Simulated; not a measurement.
# Ga2Ba2Ge2H2, r2SCAN: a self-consistent calculation at fixed positions

Program: an electronic-structure code (development build), plane waves with its own PAW datasets. The cell is strained, with displaced atoms. It was generated, and needn't be a real material.

## Input

Lengths are in Å, energies in eV and positions fractional. Keys for the starting density, mixing and convergence are left out.

```yaml
crystal:
  lattice:
    - [2.137538, 3.918551, -5.329338]
    - [-2.261237, 3.926624, -0.04556]
    - [2.135622, 3.790757, 5.236625]
  atoms:
    - { symbol: Ga, position: [0.054899, 0.665642, 0.602373] }
    - { symbol: Ga, position: [0.561612, 0.669296, 0.106604] }
    - { symbol: Ba, position: [0.991038, 0.988399, 0.999104] }
    - { symbol: Ba, position: [0.496234, 0.997982, 0.496326] }
    - { symbol: Ge, position: [0.436371, 0.336293, 0.885061] }
    - { symbol: Ge, position: [0.946379, 0.344051, 0.385119] }
    - { symbol: H, position: [0.387149, 0.65647, 0.278272] }
    - { symbol: H, position: [0.88804, 0.676493, 0.762392] }
kpoints:
  mp_grid: { grid: [3, 5, 3], shift: [0.0, 0.0, 0.5] }
magnetization:
  spin_polarized: false
scf:
  occupations: { method: fermi_dirac }
  lower_state_search: "off"
hamiltonian:
  pseudopotentials: { kind: paw }
  xc: r2scan
basis:
  ecutwfc: 500
```

## Result

- Free energy: -28151.8697 eV per cell, -3518.9837 eV per atom (its zero depends on the PAW datasets)
- Energy extrapolated to zero smearing: -28151.8680 eV per cell
- Valence electrons: 76
- k-points at the start of the run: 23
- Spin: not polarised

Electrons near each atom are the smooth valence density's integral over a sphere (radii in Å: Ga 1.40, Ba 1.40, Ge 1.40, H 0.66). The spheres may overlap, only waves up to 11 Å⁻¹ are summed, and the values aren't ionic charges.

| Atom | Electrons |
|---|---|
| Ga 1 | 12.07 |
| Ga 2 | 12.01 |
| Ba 3 | 7.34 |
| Ba 4 | 7.33 |
| Ge 5 | 12.92 |
| Ge 6 | 12.94 |
| H 7 | 0.67 |
| H 8 | 0.69 |

Long-wave Fourier components of the smooth valence density, as its integral over the cell times exp(-iG·r), in electrons:

| h k l | d, Å | Re | Im |
|---|---|---|---|
| 1 0 0 | 6.179 | 0.44 | -0.06 |
| 0 0 1 | 6.107 | -0.28 | -0.37 |
| 1 0 -1 | 5.282 | -29.9 | 1.14 |
| 1 1 0 | 4.195 | -1.93 | 0.77 |
| 0 1 1 | 4.133 | 1.04 | 0.27 |
| 1 1 1 | 3.888 | -11.9 | 0.76 |
| 0 1 0 | 3.881 | -13.0 | 0.94 |
| 1 0 1 | 3.775 | -12.0 | -0.26 |
| 2 0 -1 | 3.207 | -0.10 | 0.93 |
| 1 0 -2 | 3.176 | -0.60 | 0.00 |
| 2 1 0 | 3.168 | 13.2 | -1.09 |
| 1 1 -1 | 3.144 | 37.0 | 1.14 |
| 1 -1 -1 | 3.111 | 14.1 | -1.94 |
| 0 1 2 | 3.096 | 36.0 | -0.58 |

This state isn't known to be the ground state.
